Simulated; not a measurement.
# O3TiCd, a composed functional: a self-consistent calculation at fixed positions

Program: an electronic-structure code (development build), plane waves with its own PAW datasets. The cell is a crystal's, with a point defect. It was generated, and needn't be a real material.

## Input

Lengths are in Å, energies in eV and positions fractional. Keys for the starting density, mixing and convergence are left out.

```yaml
crystal:
  lattice:
    - [3.597462, 0.011801, -0.025031]
    - [0.011801, 3.564275, 0.000142]
    - [-0.025031, 0.000142, 3.660836]
  atoms:
    - { symbol: O, position: [0.0276, 0.98901, 0.048516] }
    - { symbol: Ti, position: [0.518124, 0.473781, 0.462185] }
    - { symbol: O, position: [0.066996, 0.014774, 0.541371] }
    - { symbol: Cd, position: [0.5565, 0.032018, 0.009829] }
    - { symbol: O, position: [0.040534, 0.512214, 0.993885] }
kpoints:
  mp_grid: { grid: [5, 5, 5], shift: [0.5, 0.0, 0.0] }
magnetization:
  spin_polarized: false
scf:
  occupations: { method: fermi_dirac }
  lower_state_search: "off"
hamiltonian:
  pseudopotentials: { kind: paw }
  xc: { exchange: r2scan, correlation: pbesol }
basis:
  ecutwfc: 500
```

## Result

- Free energy: -12480.5527 eV per cell, -2496.1105 eV per atom (its zero depends on the PAW datasets)
- Energy extrapolated to zero smearing: -12480.5146 eV per cell
- Valence electrons: 50
- k-points at the start of the run: 63
- Spin: not polarised

Electrons near each atom are the smooth valence density's integral over a sphere (radii in Å: O 0.95, Ti 1.40, Cd 1.40). The spheres may overlap, only waves up to 11 Å⁻¹ are summed, and the values aren't ionic charges.

| Atom | Electrons |
|---|---|
| O 1 | 5.97 |
| Ti 2 | 10.98 |
| O 3 | 5.62 |
| Cd 4 | 20.22 |
| O 5 | 5.64 |

Long-wave Fourier components of the smooth valence density, as the integral over the cell of the density times exp(-iG·r), in electrons:

| h k l | d, Å | Re | Im |
|---|---|---|---|
| 0 0 1 | 3.661 | 11.7 | -2.90 |
| 1 0 0 | 3.597 | -8.34 | 2.03 |
| 0 1 0 | 3.564 | 11.2 | -4.11 |
| 1 0 -1 | 2.584 | -1.70 | 1.25 |
| 0 1 1 | 2.554 | 13.4 | -0.01 |
| 0 1 -1 | 2.554 | 13.9 | -0.91 |
| 1 0 1 | 2.548 | -0.35 | 5.53 |
| 1 1 0 | 2.540 | -0.19 | 5.57 |
| 1 -1 0 | 2.523 | -2.02 | -1.41 |
| 1 1 -1 | 2.096 | -16.6 | 8.16 |
| 1 -1 -1 | 2.087 | -17.3 | 4.55 |
| 1 1 1 | 2.078 | -15.2 | 5.99 |
| 1 -1 1 | 2.068 | -17.5 | 2.83 |
| 0 0 2 | 1.830 | 19.0 | -1.87 |

This state isn't known to be the ground state.
